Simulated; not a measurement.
# Mn2DyGeSi, a composed functional +U: a self-consistent calculation at fixed positions

Program: an electronic-structure code (development build), plane waves with its own PAW datasets. The cell is a crystal's, with a point defect. It was generated, and needn't be a real material.

## Input

Lengths are in Å, energies in eV and positions fractional. Keys for the starting density, mixing and convergence are left out.

```yaml
crystal:
  lattice:
    - [-0.032604, 3.914459, -0.029331]
    - [3.892864, -0.032604, 0.037825]
    - [1.879709, 1.980025, -5.158767]
  atoms:
    - { symbol: Mn, position: [0.72901, 0.247446, 0.503841] }
    - { symbol: Mn, position: [0.246438, 0.756388, 0.50061] }
    - { symbol: Dy, position: [0.997347, 0.003932, 0.000834] }
    - { symbol: Ge, position: [0.379856, 0.377616, 0.241116] }
    - { symbol: Si, position: [0.613755, 0.628615, 0.754225] }
kpoints:
  mp_grid: { grid: [5, 5, 4], shift: [0.5, 0.5, 0.0] }
magnetization:
  spin_polarized: false
scf:
  occupations: { method: fermi_dirac, width: 0.0714 }
hamiltonian:
  pseudopotentials: { kind: paw }
  xc: { exchange: r2scan, correlation: pbe }
  hubbard:
    projectors: all-electron-ortho-atomic
    sites:
      - { species: Dy, l: f, u: 3.79, j: 0.67 }
      - { species: Mn, l: d, u: 2.09, j: 0.46 }
basis:
  ecutwfc: 500
```

## Result

- Free energy: -23356.6462 eV per cell, -4671.3292 eV per atom (its zero depends on the PAW datasets)
- Energy extrapolated to zero smearing: -23356.5809 eV per cell
- Valence electrons: 68
- k-points at the start of the run: 51
- Spin: not polarised

Electrons near each atom are the smooth valence density's integral over a sphere (radii in Å: Mn 1.40, Dy 1.40, Ge 1.40, Si 1.40). The spheres may overlap, only waves up to 11 Å⁻¹ are summed, and the values aren't ionic charges.

| Atom | Electrons |
|---|---|
| Mn 1 | 14.88 |
| Mn 2 | 14.87 |
| Dy 3 | 17.78 |
| Ge 4 | 13.58 |
| Si 5 | 3.90 |

Eigenvalues of the Hubbard occupation matrices (for one spin):

- Mn 1 3d: 0.42 0.45 0.55 0.77 0.81
- Mn 2 3d: 0.42 0.45 0.56 0.76 0.80
- Dy 3 4f: 0.01 0.02 0.61 1.00 1.00 1.00 1.00

Long-wave Fourier components of the smooth valence density, as its integral over the cell times exp(-iG·r), in electrons:

| h k l | d, Å | Re | Im |
|---|---|---|---|
| 0 0 1 | 5.162 | -9.03 | -9.16 |
| 1 0 1 | 3.678 | 6.33 | 6.35 |
| 0 1 0 | 3.665 | 5.97 | -6.58 |
| 1 0 0 | 3.642 | 3.82 | -6.08 |
| 0 1 1 | 3.619 | 4.61 | 5.70 |
| 1 -1 0 | 2.783 | 2.32 | -1.33 |
| 1 1 1 | 2.737 | 2.19 | -1.06 |
| 1 0 2 | 2.603 | 16.8 | 6.38 |
| 0 1 -1 | 2.603 | 16.8 | -6.50 |
| 0 0 2 | 2.581 | 20.3 | -1.65 |
| 1 0 -1 | 2.566 | 18.4 | -5.93 |
| 0 1 2 | 2.554 | 17.1 | 5.94 |
| 1 -1 1 | 2.475 | 29.1 | -6.33 |
| 1 -1 -1 | 2.425 | 29.0 | 10.3 |

A later search on this cell and these settings reached a state 1.0 meV per atom lower, so the state above isn't the ground state.
